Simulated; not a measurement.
# Ti2Cl2O2, PBE: a self-consistent calculation at fixed positions

Program: an electronic-structure code (development build), plane waves with its own PAW datasets. The cell is strained, with displaced atoms. It was generated, and needn't be a real material.

## Input

Lengths are in Å, energies in eV and positions fractional. Keys for the starting density, mixing and convergence are left out.

```yaml
crystal:
  lattice:
    - [3.898465, 0.029231, 0.046425]
    - [0.026069, 3.434344, -0.025714]
    - [0.098363, -0.061091, 8.485443]
  atoms:
    - { symbol: Ti, position: [0.999748, 0.469783, 0.114864] }
    - { symbol: Ti, position: [0.514782, 0.96562, 0.87851] }
    - { symbol: Cl, position: [0.978915, 0.003423, 0.296555] }
    - { symbol: Cl, position: [0.426839, 0.495431, 0.708951] }
    - { symbol: O, position: [0.964312, 0.986713, 0.946745] }
    - { symbol: O, position: [0.487613, 0.542867, 0.053872] }
kpoints:
  mp_grid: { grid: [5, 5, 2], shift: [0.5, 0.5, 0.0] }
magnetization:
  spin_polarized: true
scf:
  occupations: { method: cold, width: 0.0574 }
hamiltonian:
  pseudopotentials: { kind: paw }
  xc: pbe
basis:
  ecutwfc: 420
```

## Result

- Free energy: -8301.2150 eV per cell, -1383.5358 eV per atom (its zero depends on the PAW datasets)
- Energy extrapolated to zero smearing: -8301.2151 eV per cell
- Valence electrons: 50
- k-points at the start of the run: 26
- Spin: collinear
- Total spin moment of the cell: about 2.0 μB

Electrons near each atom are the smooth valence density's integral over a sphere (radii in Å: Ti 1.40, Cl 1.28, O 0.95). The spheres may overlap, only waves up to 11 Å⁻¹ are summed, and the values aren't ionic charges. The spin moments are the program's own, from other spheres that don't overlap.

| Atom | Electrons | Spin moment, μB |
|---|---|---|
| Ti 1 | 11.25 | 0.68 |
| Ti 2 | 11.48 | 0.60 |
| Cl 3 | 6.34 | 0.01 |
| Cl 4 | 6.37 | 0.01 |
| O 5 | 5.73 | -0.01 |
| O 6 | 5.70 | -0.03 |

Long-wave Fourier components of the smooth valence density, as its integral over the cell times exp(-iG·r), in electrons:

| h k l | d, Å | Re | Im |
|---|---|---|---|
| 0 0 1 | 8.483 | 23.7 | 0.36 |
| 0 0 2 | 4.242 | 1.29 | 0.34 |
| 1 0 0 | 3.897 | 0.34 | 0.10 |
| 1 0 1 | 3.574 | 1.28 | -14.1 |
| 1 0 -1 | 3.510 | -1.43 | 16.9 |
| 0 1 0 | 3.434 | 0.13 | 1.72 |
| 0 1 -1 | 3.200 | 1.56 | -3.93 |
| 0 1 1 | 3.167 | -1.96 | 7.35 |
| 1 0 2 | 2.904 | -2.03 | -3.96 |
| 1 0 -2 | 2.837 | 2.73 | 6.83 |
| 0 0 3 | 2.828 | 0.75 | -0.78 |
| 0 1 -2 | 2.689 | 1.85 | -19.8 |
| 0 1 2 | 2.650 | -2.44 | 21.8 |
| 1 1 0 | 2.596 | 0.31 | 0.01 |

This state isn't known to be the ground state.
